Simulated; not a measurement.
# BeSe, PBE: a self-consistent calculation at fixed positions

Program: an electronic-structure code (development build), plane waves with its own PAW datasets. The cell is a known structure type with other elements put in, then strained and with its atoms displaced. It was generated, and needn't be a real material.

## Input

Lengths are in Å, energies in eV and positions fractional. Keys for the starting density, mixing and convergence are left out.

```yaml
crystal:
  lattice:
    - [0.012506, 2.549977, 2.505862]
    - [2.515068, 0.002954, 2.515414]
    - [2.495816, 2.540277, 0.022206]
  atoms:
    - { symbol: Be, position: [0.862674, 0.006618, 0.090708] }
    - { symbol: Se, position: [0.151325, 0.237359, 0.263682] }
kpoints:
  mp_grid: { grid: [6, 6, 6], shift: [0.0, 0.0, 0.0] }
magnetization:
  spin_polarized: false
scf:
  occupations: { method: gaussian, width: 0.0634 }
  lower_state_search: "off"
hamiltonian:
  pseudopotentials: { kind: paw }
  xc: pbe
basis:
  ecutwfc: 420
```

## Result

- Free energy: -5563.0934 eV per cell, -2781.5467 eV per atom (its zero depends on the PAW datasets)
- Energy extrapolated to zero smearing: -5563.0934 eV per cell
- Valence electrons: 18
- k-points at the start of the run: 112
- Spin: not polarised

Electrons near each atom are the smooth valence density's integral over a sphere (radii in Å: Be 1.31, Se 1.40). The spheres may overlap, only waves up to 11 Å⁻¹ are summed, and the values aren't ionic charges.

| Atom | Electrons |
|---|---|
| Be 1 | 2.42 |
| Se 2 | 15.39 |

Long-wave Fourier components of the smooth valence density, as its integral over the cell times exp(-iG·r), in electrons:

| h k l | d, Å | Re | Im |
|---|---|---|---|
| 1 1 1 | 2.917 | -5.68 | 8.93 |
| 0 1 0 | 2.913 | 1.39 | -10.7 |
| 1 0 0 | 2.898 | 6.56 | -8.32 |
| 0 0 1 | 2.883 | -0.47 | -10.9 |
| 1 0 1 | 2.544 | -8.04 | -4.85 |
| 1 1 0 | 2.499 | -7.11 | -5.93 |
| 0 1 1 | 2.499 | -9.31 | -0.13 |
| 2 1 1 | 1.787 | 2.25 | 6.42 |
| 1 -1 0 | 1.785 | 5.88 | 3.54 |
| 1 1 2 | 1.780 | 5.92 | 3.43 |
| 1 2 1 | 1.778 | 5.24 | 4.35 |
| 0 1 -1 | 1.778 | 6.80 | 1.15 |
| 1 0 -1 | 1.756 | 5.13 | 4.40 |
| 2 1 2 | 1.532 | 5.12 | -2.42 |

This state isn't known to be the ground state.
